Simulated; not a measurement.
# Sc5Pd4V6, a composed functional: a self-consistent calculation at fixed positions

Program: an electronic-structure code (development build), plane waves with its own PAW datasets. The cell is disordered. It was generated, and needn't be a real material.

## Input

Lengths are in Å, energies in eV and positions fractional. Keys for the starting density, mixing and convergence are left out.

```yaml
crystal:
  lattice:
    - [7.046699, 1.004681, 0.189127]
    - [-0.980303, 5.915337, -1.12234]
    - [-0.555286, 0.739929, 5.993478]
  atoms:
    - { symbol: Sc, position: [0.814912, 0.122354, 0.392532] }
    - { symbol: Sc, position: [0.52546, 0.277441, 0.641783] }
    - { symbol: Sc, position: [0.73813, 0.591991, 0.429513] }
    - { symbol: Sc, position: [0.050377, 0.908254, 0.072854] }
    - { symbol: Sc, position: [0.146403, 0.325504, 0.555726] }
    - { symbol: Pd, position: [0.968818, 0.588261, 0.778292] }
    - { symbol: Pd, position: [0.388133, 0.710834, 0.108252] }
    - { symbol: Pd, position: [0.392764, 0.856121, 0.757831] }
    - { symbol: Pd, position: [0.051491, 0.930771, 0.646405] }
    - { symbol: V, position: [0.574384, 0.070006, 0.051937] }
    - { symbol: V, position: [0.018446, 0.476227, 0.166933] }
    - { symbol: V, position: [0.716111, 0.692818, 0.004238] }
    - { symbol: V, position: [0.314284, 0.974672, 0.39492] }
    - { symbol: V, position: [0.357945, 0.339632, 0.216049] }
    - { symbol: V, position: [0.858991, 0.207186, 0.847779] }
kpoints:
  mp_grid: { grid: [3, 3, 3], shift: [0.0, 0.5, 0.0] }
magnetization:
  spin_polarized: false
scf:
  occupations: { method: fermi_dirac, width: 0.0122 }
  lower_state_search: "off"
hamiltonian:
  pseudopotentials: { kind: paw }
  xc: { exchange: { slater: 0.56, b88: 0.44 }, correlation: pbe }
basis:
  ecutwfc: 420
```

## Result

- Free energy: -55243.7934 eV per cell, -3682.9196 eV per atom (its zero depends on the PAW datasets)
- Energy extrapolated to zero smearing: -55243.7879 eV per cell
- Valence electrons: 205
- k-points at the start of the run: 14
- Spin: not polarised

Electrons near each atom are the smooth valence density's integral over a sphere (radii in Å: Sc 1.40, Pd 1.40, V 1.40). The spheres may overlap, only waves up to 11 Å⁻¹ are summed, and the values aren't ionic charges.

| Atom | Electrons |
|---|---|
| Sc 1 | 9.85 |
| Sc 2 | 9.81 |
| Sc 3 | 9.67 |
| Sc 4 | 9.91 |
| Sc 5 | 10.03 |
| Pd 6 | 17.83 |
| Pd 7 | 17.73 |
| Pd 8 | 17.57 |
| Pd 9 | 17.78 |
| V 10 | 12.38 |
| V 11 | 12.27 |
| V 12 | 12.30 |
| V 13 | 12.53 |
| V 14 | 12.31 |
| V 15 | 12.35 |

Long-wave Fourier components of the smooth valence density, as its integral over the cell times exp(-iG·r), in electrons:

| h k l | d, Å | Re | Im |
|---|---|---|---|
| 1 0 0 | 7.109 | 9.18 | -8.98 |
| 0 1 0 | 6.090 | 11.1 | 14.6 |
| 0 0 1 | 6.050 | 12.4 | 8.06 |
| 1 0 -1 | 4.722 | -2.60 | -9.55 |
| 1 -1 0 | 4.694 | -21.7 | -9.89 |
| 1 1 0 | 4.559 | -3.02 | -14.3 |
| 1 0 1 | 4.501 | -17.1 | 29.1 |
| 0 1 -1 | 4.404 | -0.03 | 10.7 |
| 0 1 1 | 4.188 | -15.3 | 31.6 |
| 1 1 -1 | 3.768 | -10.1 | -2.73 |
| 1 -1 1 | 3.721 | -1.82 | 4.92 |
| 1 -1 -1 | 3.697 | -28.4 | 29.6 |
| 2 0 0 | 3.555 | 22.0 | 25.0 |
| 1 1 1 | 3.527 | 1.49 | 10.9 |

This state isn't known to be the ground state.
